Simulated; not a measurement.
# RbBr, HSE06: a self-consistent calculation at fixed positions

Program: an electronic-structure code (development build), plane waves with its own PAW datasets. The cell is a known structure type with other elements put in, then strained and with its atoms displaced. It was generated, and needn't be a real material.

## Input

Lengths are in Å, energies in eV and positions fractional. Keys for the starting density, mixing and convergence are left out.

```yaml
crystal:
  lattice:
    - [0.037617, 3.427475, 3.423323]
    - [3.426075, 0.037707, 3.423233]
    - [3.461013, 3.462323, 0.002769]
  atoms:
    - { symbol: Rb, position: [0.918833, 0.980404, 0.068401] }
    - { symbol: Br, position: [0.544593, 0.426643, 0.417909] }
kpoints:
  mp_grid: { grid: [3, 3, 3], shift: [0, 0, 0] }
magnetization:
  spin_polarized: false
scf:
  occupations: { method: methfessel_paxton, width: 0.0123 }
hamiltonian:
  pseudopotentials: { kind: paw }
  xc: hse06
basis:
  ecutwfc: 420
```

## Result

The hybrid ran on the mesh above. Its free energy and density were then corrected to a 5×5×5 mesh, by adding the change that a PBE run showed between the two meshes.

- Free energy: -6057.9962 eV per cell, -3028.9981 eV per atom (its zero depends on the PAW datasets)
- Valence electrons: 16
- k-points at the start of the run: 14
- Spin: not polarised

Electrons near each atom are the smooth valence density's integral over a sphere (radii in Å: Rb 1.40, Br 1.40). The spheres may overlap, only waves up to 11 Å⁻¹ are summed, and the values aren't ionic charges.

| Atom | Electrons |
|---|---|
| Rb 1 | 7.52 |
| Br 2 | 6.18 |

Long-wave Fourier components of the smooth valence density, as its integral over the cell times exp(-iG·r), in electrons:

| h k l | d, Å | Re | Im |
|---|---|---|---|
| 1 1 1 | 3.984 | 2.09 | -1.69 |
| 0 0 1 | 3.980 | 1.26 | -4.49 |
| 1 0 0 | 3.926 | 0.67 | 3.89 |
| 0 1 0 | 3.926 | 1.59 | -1.24 |
| 1 0 1 | 3.425 | 8.42 | 1.25 |
| 0 1 1 | 3.424 | 6.68 | 1.59 |
| 1 1 0 | 3.422 | 7.53 | 3.54 |
| 1 1 2 | 2.448 | 3.55 | 0.96 |
| 2 1 1 | 2.422 | 3.78 | 2.62 |
| 1 2 1 | 2.421 | 3.46 | 2.49 |
| 0 1 -1 | 2.420 | 4.20 | 1.46 |
| 1 0 -1 | 2.420 | 2.92 | 1.18 |
| 1 -1 0 | 2.397 | 3.87 | -0.02 |
| 2 1 2 | 2.078 | 1.46 | -0.13 |

This state isn't known to be the ground state.
